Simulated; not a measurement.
# BSn2Ni6, PBEsol: a self-consistent calculation at fixed positions

Program: an electronic-structure code (development build), plane waves with its own PAW datasets. The cell is a known structure type with other elements put in, then strained and with its atoms displaced. It was generated, and needn't be a real material.

## Input

Lengths are in Å, energies in eV and positions fractional. Keys for the starting density, mixing and convergence are left out.

```yaml
crystal:
  lattice:
    - [6.336646, -0.014915, -0.034093]
    - [-3.18124, 5.50615, 0.072246]
    - [-0.016167, 0.030225, 2.990394]
  atoms:
    - { symbol: B, position: [0.991435, 0.988005, 0.487264] }
    - { symbol: Sn, position: [0.366441, 0.641304, 0.003993] }
    - { symbol: Sn, position: [0.65431, 0.350715, 0.961767] }
    - { symbol: Ni, position: [0.568556, 0.973128, 0.472112] }
    - { symbol: Ni, position: [0.415211, 0.401602, 0.54318] }
    - { symbol: Ni, position: [0.978221, 0.616766, 0.475432] }
    - { symbol: Ni, position: [0.22374, 0.929048, 0.042635] }
    - { symbol: Ni, position: [0.737743, 0.779921, 0.965068] }
    - { symbol: Ni, position: [0.019185, 0.241154, 0.04396] }
kpoints:
  mp_grid: { grid: [4, 4, 6], shift: [0.0, 0.0, 0.0] }
magnetization:
  spin_polarized: false
scf:
  occupations: { method: fermi_dirac, width: 0.0633 }
  lower_state_search: "off"
hamiltonian:
  pseudopotentials: { kind: paw }
  xc: pbesol
basis:
  ecutwfc: 420
```

## Result

- Free energy: -46878.7621 eV per cell, -5208.7513 eV per atom (its zero depends on the PAW datasets)
- Energy extrapolated to zero smearing: -46878.7371 eV per cell
- Valence electrons: 139
- k-points at the start of the run: 52
- Spin: not polarised

Electrons near each atom are the smooth valence density's integral over a sphere (radii in Å: B 1.15, Sn 1.40, Ni 1.38). The spheres may overlap, only waves up to 11 Å⁻¹ are summed, and the values aren't ionic charges.

| Atom | Electrons |
|---|---|
| B 1 | 2.79 |
| Sn 2 | 13.42 |
| Sn 3 | 13.05 |
| Ni 4 | 18.06 |
| Ni 5 | 18.63 |
| Ni 6 | 18.04 |
| Ni 7 | 18.01 |
| Ni 8 | 18.55 |
| Ni 9 | 17.89 |

Long-wave Fourier components of the smooth valence density, as its integral over the cell times exp(-iG·r), in electrons:

| h k l | d, Å | Re | Im |
|---|---|---|---|
| 1 -1 0 | 5.501 | 3.13 | 0.47 |
| 0 1 0 | 5.498 | -2.42 | 10.9 |
| 1 0 0 | 5.479 | -7.03 | 0.01 |
| 1 -2 0 | 3.179 | -21.0 | 11.1 |
| 2 -1 0 | 3.168 | -10.6 | -4.08 |
| 1 1 0 | 3.166 | -7.70 | -0.16 |
| 0 0 1 | 2.990 | 14.2 | -3.54 |
| 2 -2 0 | 2.750 | -8.55 | 18.9 |
| 0 2 0 | 2.749 | -1.61 | 17.2 |
| 2 0 0 | 2.740 | 12.4 | -3.69 |
| 0 1 1 | 2.649 | 11.8 | -5.54 |
| 1 -1 -1 | 2.648 | 11.2 | -1.25 |
| 1 0 1 | 2.625 | 7.73 | -9.62 |
| 1 0 -1 | 2.624 | 18.0 | 6.48 |

This state isn't known to be the ground state.
